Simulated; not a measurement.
# ZrB, a composed functional: a self-consistent calculation at fixed positions

Program: an electronic-structure code (development build), plane waves with its own PAW datasets. The cell matches entry 9008776 of the Crystallography Open Database, at 1.004 times its volume per atom.

## Input

Lengths are in Å, energies in eV and positions fractional. Keys for the starting density, mixing and convergence are left out.

```yaml
crystal:
  lattice:
    - [0.0, 2.32819434, 2.32819434]
    - [2.32819434, 0.0, 2.32819434]
    - [2.32819434, 2.32819434, 0.0]
  atoms:
    - { symbol: Zr, position: [0.0, 0.0, 0.0] }
    - { symbol: B, position: [0.5, 0.5, 0.5] }
kpoints:
  mp_grid: { grid: [7, 7, 7], shift: [0.0, 0.0, 0.0] }
magnetization:
  spin_polarized: false
scf:
  occupations: { method: fermi_dirac }
  lower_state_search: "off"
hamiltonian:
  pseudopotentials: { kind: paw }
  xc:
    exchange: { pbe: { weight: 1.0, kappa: 1.005, mu: 0.1439 } }
    correlation: pbe
basis:
  ecutwfc: 420
```

## Result

- Free energy: -4289.8741 eV per cell, -2144.9370 eV per atom (its zero depends on the PAW datasets)
- Energy extrapolated to zero smearing: -4289.8527 eV per cell
- Valence electrons: 15
- k-points at the start of the run: 20
- Spin: not polarised

Electrons near each atom are the smooth valence density's integral over a sphere (radii in Å: Zr 1.40, B 1.15). The spheres may overlap, only waves up to 11 Å⁻¹ are summed, and the values aren't ionic charges.

| Atom | Electrons |
|---|---|
| Zr 1 | 10.52 |
| B 2 | 3.02 |

Long-wave Fourier components of the smooth valence density, as its integral over the cell times exp(-iG·r), in electrons:

| h k l | d, Å | Re | Im |
|---|---|---|---|
| 0 1 0 | 2.688 | 4.01 | 0.00 |
| 1 0 0 | 2.688 | 4.01 | 0.00 |
| 1 1 1 | 2.688 | 4.01 | 0.00 |
| 0 0 1 | 2.688 | 4.01 | 0.00 |
| 0 1 1 | 2.328 | 4.97 | 0.00 |
| 1 0 1 | 2.328 | 4.97 | 0.00 |
| 1 1 0 | 2.328 | 4.97 | 0.00 |
| 1 2 1 | 1.646 | 2.11 | 0.00 |
| 1 -1 0 | 1.646 | 2.11 | 0.00 |
| 2 1 1 | 1.646 | 2.11 | 0.00 |
| 0 1 -1 | 1.646 | 2.11 | 0.00 |
| 1 0 -1 | 1.646 | 2.11 | 0.00 |
| 1 1 2 | 1.646 | 2.11 | 0.00 |
| 1 2 2 | 1.404 | 1.10 | 0.00 |

This state isn't known to be the ground state.
